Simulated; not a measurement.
# Cm2Si4, PBE: a self-consistent calculation at fixed positions

Program: an electronic-structure code (development build), plane waves with its own PAW datasets. The cell is strained, with displaced atoms. It was generated, and needn't be a real material.

## Input

Lengths are in Å, energies in eV and positions fractional. Keys for the starting density, mixing and convergence are left out.

```yaml
crystal:
  lattice:
    - [0.061692, 4.017686, -0.006889]
    - [4.050896, 0.061692, -0.028996]
    - [2.106487, 2.051614, -6.985088]
  atoms:
    - { symbol: Cm, position: [0.055328, 0.03363, 0.977621] }
    - { symbol: Cm, position: [0.745488, 0.229333, 0.462631] }
    - { symbol: Si, position: [0.472357, 0.47991, 0.154145] }
    - { symbol: Si, position: [0.152424, 0.746003, 0.647659] }
    - { symbol: Si, position: [0.333734, 0.820881, 0.304307] }
    - { symbol: Si, position: [0.558908, 0.541248, 0.895214] }
kpoints:
  mp_grid: { grid: [5, 5, 3], shift: [0.0, 0.0, 0.5] }
magnetization:
  spin_polarized: true
scf:
  occupations: { method: fermi_dirac, width: 0.0135 }
hamiltonian:
  pseudopotentials: { kind: paw }
  xc: pbe
basis:
  ecutwfc: 420
```

## Result

- Free energy: -34930.9963 eV per cell, -5821.8327 eV per atom (its zero depends on the PAW datasets)
- Energy extrapolated to zero smearing: -34930.9952 eV per cell
- Valence electrons: 52
- k-points at the start of the run: 38
- Spin: collinear
- Total spin moment of the cell: about 12.9 μB

Electrons near each atom are the smooth valence density's integral over a sphere (radii in Å: Cm 1.40, Si 1.40). The spheres may overlap, only waves up to 11 Å⁻¹ are summed, and the values aren't ionic charges. The spin moments are the program's own, from other spheres that don't overlap.

| Atom | Electrons | Spin moment, μB |
|---|---|---|
| Cm 1 | 15.54 | 6.29 |
| Cm 2 | 15.48 | 6.39 |
| Si 3 | 4.40 | -0.03 |
| Si 4 | 3.40 | -0.07 |
| Si 5 | 3.84 | -0.04 |
| Si 6 | 3.99 | -0.03 |

Long-wave Fourier components of the smooth valence density, as its integral over the cell times exp(-iG·r), in electrons:

| h k l | d, Å | Re | Im |
|---|---|---|---|
| 0 0 1 | 6.967 | 1.67 | -2.60 |
| 0 1 1 | 3.903 | 4.53 | 8.58 |
| 0 1 0 | 3.873 | 10.3 | -10.5 |
| 1 0 1 | 3.862 | 11.0 | -9.89 |
| 1 0 0 | 3.856 | 7.31 | 5.00 |
| 0 0 2 | 3.483 | 18.6 | 7.58 |
| 0 1 2 | 3.074 | 15.1 | -8.10 |
| 1 0 2 | 3.043 | 4.45 | 8.06 |
| 1 0 -1 | 3.033 | 5.34 | -14.3 |
| 0 1 -1 | 3.031 | 8.44 | 5.56 |
| 1 1 1 | 2.896 | -0.13 | -7.92 |
| 1 -1 0 | 2.809 | 0.23 | -0.77 |
| 1 1 2 | 2.686 | 15.7 | 2.38 |
| 1 1 0 | 2.663 | 17.7 | -3.54 |

This state isn't known to be the ground state. An open f shell has many self-consistent states, and a run often ends in a higher one.
